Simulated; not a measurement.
# Ir10Th2, LDA: a self-consistent calculation at fixed positions

Program: an electronic-structure code (development build), plane waves with its own PAW datasets. The cell is strained, with displaced atoms. It was generated, and needn't be a real material.

## Input

Lengths are in Å, energies in eV and positions fractional. Keys for the starting density, mixing and convergence are left out.

```yaml
crystal:
  lattice:
    - [5.294124, 0.031737, 0.060705]
    - [-2.619577, 4.514556, -0.122478]
    - [0.09795, -0.171644, 8.540736]
  atoms:
    - { symbol: Ir, position: [0.311275, 0.647007, 0.012316] }
    - { symbol: Ir, position: [0.40456, 0.690451, 0.504307] }
    - { symbol: Ir, position: [0.665865, 0.317153, 0.009505] }
    - { symbol: Ir, position: [0.633639, 0.297317, 0.496693] }
    - { symbol: Ir, position: [0.57077, 0.045185, 0.260433] }
    - { symbol: Ir, position: [0.459903, 0.028622, 0.736577] }
    - { symbol: Ir, position: [0.489708, 0.545256, 0.233747] }
    - { symbol: Ir, position: [0.430136, 0.491317, 0.79834] }
    - { symbol: Ir, position: [0.93818, 0.481245, 0.260652] }
    - { symbol: Ir, position: [0.957478, 0.490943, 0.756425] }
    - { symbol: Th, position: [0.001431, 0.982555, 0.990862] }
    - { symbol: Th, position: [0.046868, 0.061886, 0.514492] }
kpoints:
  mp_grid: { grid: [4, 4, 2], shift: [0.0, 0.5, 0.5] }
magnetization:
  spin_polarized: false
scf:
  occupations: { method: fermi_dirac, width: 0.028 }
  lower_state_search: "off"
hamiltonian:
  pseudopotentials: { kind: paw }
  xc: lda
basis:
  ecutwfc: 420
```

## Result

- Free energy: -142377.3004 eV per cell, -11864.7750 eV per atom (its zero depends on the PAW datasets)
- Energy extrapolated to zero smearing: -142377.2843 eV per cell
- Valence electrons: 194
- k-points at the start of the run: 16
- Spin: not polarised

Electrons near each atom are the smooth valence density's integral over a sphere (radii in Å: Ir 1.40, Th 1.40). The spheres may overlap, only waves up to 11 Å⁻¹ are summed, and the values aren't ionic charges.

| Atom | Electrons |
|---|---|
| Ir 1 | 16.74 |
| Ir 2 | 16.26 |
| Ir 3 | 16.45 |
| Ir 4 | 16.65 |
| Ir 5 | 16.95 |
| Ir 6 | 16.44 |
| Ir 7 | 16.51 |
| Ir 8 | 16.62 |
| Ir 9 | 16.70 |
| Ir 10 | 16.26 |
| Th 11 | 8.66 |
| Th 12 | 8.70 |

Long-wave Fourier components of the smooth valence density, as its integral over the cell times exp(-iG·r), in electrons:

| h k l | d, Å | Re | Im |
|---|---|---|---|
| 0 0 1 | 8.534 | 3.51 | -1.14 |
| 1 0 0 | 4.595 | -42.8 | 3.82 |
| 1 -1 0 | 4.544 | -36.5 | 1.70 |
| 0 1 0 | 4.527 | -35.3 | -9.18 |
| 0 0 2 | 4.267 | -9.60 | 2.86 |
| 1 -1 1 | 4.080 | 8.33 | 2.00 |
| 0 1 -1 | 4.068 | -12.3 | 0.58 |
| 1 0 -1 | 4.046 | -9.67 | -6.07 |
| 1 0 1 | 4.045 | 19.3 | -0.32 |
| 1 -1 -1 | 3.945 | -3.57 | -2.03 |
| 0 1 1 | 3.934 | -8.42 | 4.37 |
| 1 -1 2 | 3.175 | 11.1 | 5.22 |
| 0 1 -2 | 3.170 | 7.77 | 6.75 |
| 1 0 -2 | 3.127 | 1.66 | -4.69 |

This state isn't known to be the ground state.
